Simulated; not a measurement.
# Ba3Mn2O8, r2SCAN: a self-consistent calculation at fixed positions

Program: an electronic-structure code (development build), plane waves with its own PAW datasets. The cell matches entry 2008132 of the Crystallography Open Database, at 0.991 times its volume per atom.

## Input

Lengths are in Å, energies in eV and positions fractional. Keys for the starting density, mixing and convergence are left out.

```yaml
crystal:
  lattice:
    - [2.84654178, 1.64345878, 7.12586498]
    - [-2.84654178, 1.64345878, 7.12586498]
    - [0.0, -3.28690758, 7.12586498]
  atoms:
    - { symbol: Ba, position: [0.0, 0.0, 0.0] }
    - { symbol: Mn, position: [0.40708, 0.40708, 0.40708] }
    - { symbol: Mn, position: [0.59292, 0.59292, 0.59292] }
    - { symbol: Ba, position: [0.20692, 0.20692, 0.20692] }
    - { symbol: Ba, position: [0.79308, 0.79308, 0.79308] }
    - { symbol: O, position: [0.72713, 0.72713, 0.24188] }
    - { symbol: O, position: [0.24188, 0.72713, 0.72713] }
    - { symbol: O, position: [0.72713, 0.24188, 0.72713] }
    - { symbol: O, position: [0.75812, 0.27287, 0.27287] }
    - { symbol: O, position: [0.27287, 0.27287, 0.75812] }
    - { symbol: O, position: [0.27287, 0.75812, 0.27287] }
    - { symbol: O, position: [0.32914, 0.32914, 0.32914] }
    - { symbol: O, position: [0.67086, 0.67086, 0.67086] }
kpoints:
  mp_grid: { grid: [4, 4, 4], shift: [0.0, 0.0, 0.0] }
magnetization:
  spin_polarized: false
scf:
  occupations: { method: fermi_dirac }
  lower_state_search: "off"
hamiltonian:
  pseudopotentials: { kind: paw }
  xc: r2scan
basis:
  ecutwfc: 500
```

## Result

- Free energy: -30260.4472 eV per cell, -2327.7267 eV per atom (its zero depends on the PAW datasets)
- Energy extrapolated to zero smearing: -30260.2188 eV per cell
- Valence electrons: 108
- k-points at the start of the run: 13
- Spin: not polarised

Electrons near each atom are the smooth valence density's integral over a sphere (radii in Å: Ba 1.40, Mn 1.40, O 0.95). The spheres may overlap, only waves up to 11 Å⁻¹ are summed, and the values aren't ionic charges.

| Atom | Electrons |
|---|---|
| Ba 1 | 7.35 |
| Mn 2 | 17.32 |
| Mn 3 | 17.32 |
| Ba 4 | 7.37 |
| Ba 5 | 7.37 |
| O 6 | 5.71 |
| O 7 | 5.71 |
| O 8 | 5.71 |
| O 9 | 5.71 |
| O 10 | 5.71 |
| O 11 | 5.71 |
| O 12 | 5.71 |
| O 13 | 5.71 |

Long-wave Fourier components of the smooth valence density, as its integral over the cell times exp(-iG·r), in electrons:

| h k l | d, Å | Re | Im |
|---|---|---|---|
| 1 1 1 | 7.126 | 1.34 | 0.00 |
| 1 0 0 | 4.804 | -19.1 | 0.00 |
| 0 0 1 | 4.804 | -19.1 | 0.00 |
| 0 1 0 | 4.804 | -19.1 | 0.00 |
| 1 0 1 | 4.477 | 10.4 | 0.00 |
| 0 1 1 | 4.477 | 10.4 | 0.00 |
| 1 1 0 | 4.477 | 10.4 | 0.00 |
| 1 1 2 | 3.624 | -19.1 | 0.00 |
| 2 1 1 | 3.624 | -19.1 | 0.00 |
| 1 2 1 | 3.624 | -19.1 | 0.00 |
| 2 2 2 | 3.563 | -29.3 | 0.00 |
| 2 1 2 | 3.230 | 22.4 | 0.00 |
| 1 2 2 | 3.230 | 22.4 | 0.00 |
| 2 2 1 | 3.230 | 22.4 | 0.00 |

This state isn't known to be the ground state.
